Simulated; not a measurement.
# Ni2, r2SCAN: a self-consistent calculation at fixed positions

Program: an electronic-structure code (development build), plane waves with its own PAW datasets. The cell is a known structure type with other elements put in, at an estimated volume. It was generated, and needn't be a real material.

## Input

Lengths are in Å, energies in eV and positions fractional. Keys for the starting density, mixing and convergence are left out.

```yaml
crystal:
  lattice:
    - [2.593553, 0.0, 0.0]
    - [-1.296776, 2.246085, 0.0]
    - [0.0, 0.0, 4.182139]
  atoms:
    - { symbol: Ni, position: [0.3333, 0.6667, 0.25], spin: 2.0 }
    - { symbol: Ni, position: [0.6666, 0.3333, 0.75], spin: 2.0 }
kpoints:
  mp_grid: { grid: [8, 8, 4], shift: [0.0, 0.0, 0.0] }
magnetization:
  spin_polarized: true
scf:
  occupations: { method: cold, width: 0.0149 }
hamiltonian:
  pseudopotentials: { kind: paw }
  xc: r2scan
basis:
  ecutwfc: 500
```

## Result

- Free energy: -11690.2221 eV per cell, -5845.1110 eV per atom (its zero depends on the PAW datasets)
- Energy extrapolated to zero smearing: -11690.2220 eV per cell
- Valence electrons: 36
- k-points at the start of the run: 63
- Spin: collinear
- Total spin moment of the cell: about 1.6 μB

Electrons near each atom are the smooth valence density's integral over a sphere (radii in Å: Ni 1.38). The spheres may overlap, only waves up to 11 Å⁻¹ are summed, and the values aren't ionic charges. The spin moments are the program's own, from other spheres that don't overlap.

| Atom | Electrons | Spin moment, μB |
|---|---|---|
| Ni 1 | 17.65 | 0.85 |
| Ni 2 | 17.65 | 0.85 |

Long-wave Fourier components of the smooth valence density, as its integral over the cell times exp(-iG·r), in electrons:

| h k l | d, Å | Re | Im |
|---|---|---|---|
| 0 1 0 | 2.246 | -11.4 | 0.00 |
| 1 0 0 | 2.246 | -11.4 | 0.00 |
| 1 -1 0 | 2.246 | -11.4 | 0.00 |
| 0 0 2 | 2.091 | -21.7 | 0.00 |
| 0 1 1 | 1.979 | 18.0 | 0.00 |
| 0 1 -1 | 1.979 | -18.0 | 0.00 |
| 1 0 1 | 1.979 | -18.0 | -0.01 |
| 1 0 -1 | 1.979 | 18.0 | 0.01 |
| 1 -1 1 | 1.979 | 18.0 | 0.01 |
| 1 -1 -1 | 1.979 | -18.0 | -0.01 |
| 0 1 2 | 1.530 | 8.05 | 0.00 |
| 0 1 -2 | 1.530 | 8.05 | 0.00 |
| 1 0 2 | 1.530 | 8.06 | 0.00 |
| 1 0 -2 | 1.530 | 8.06 | 0.00 |

This state isn't known to be the ground state.
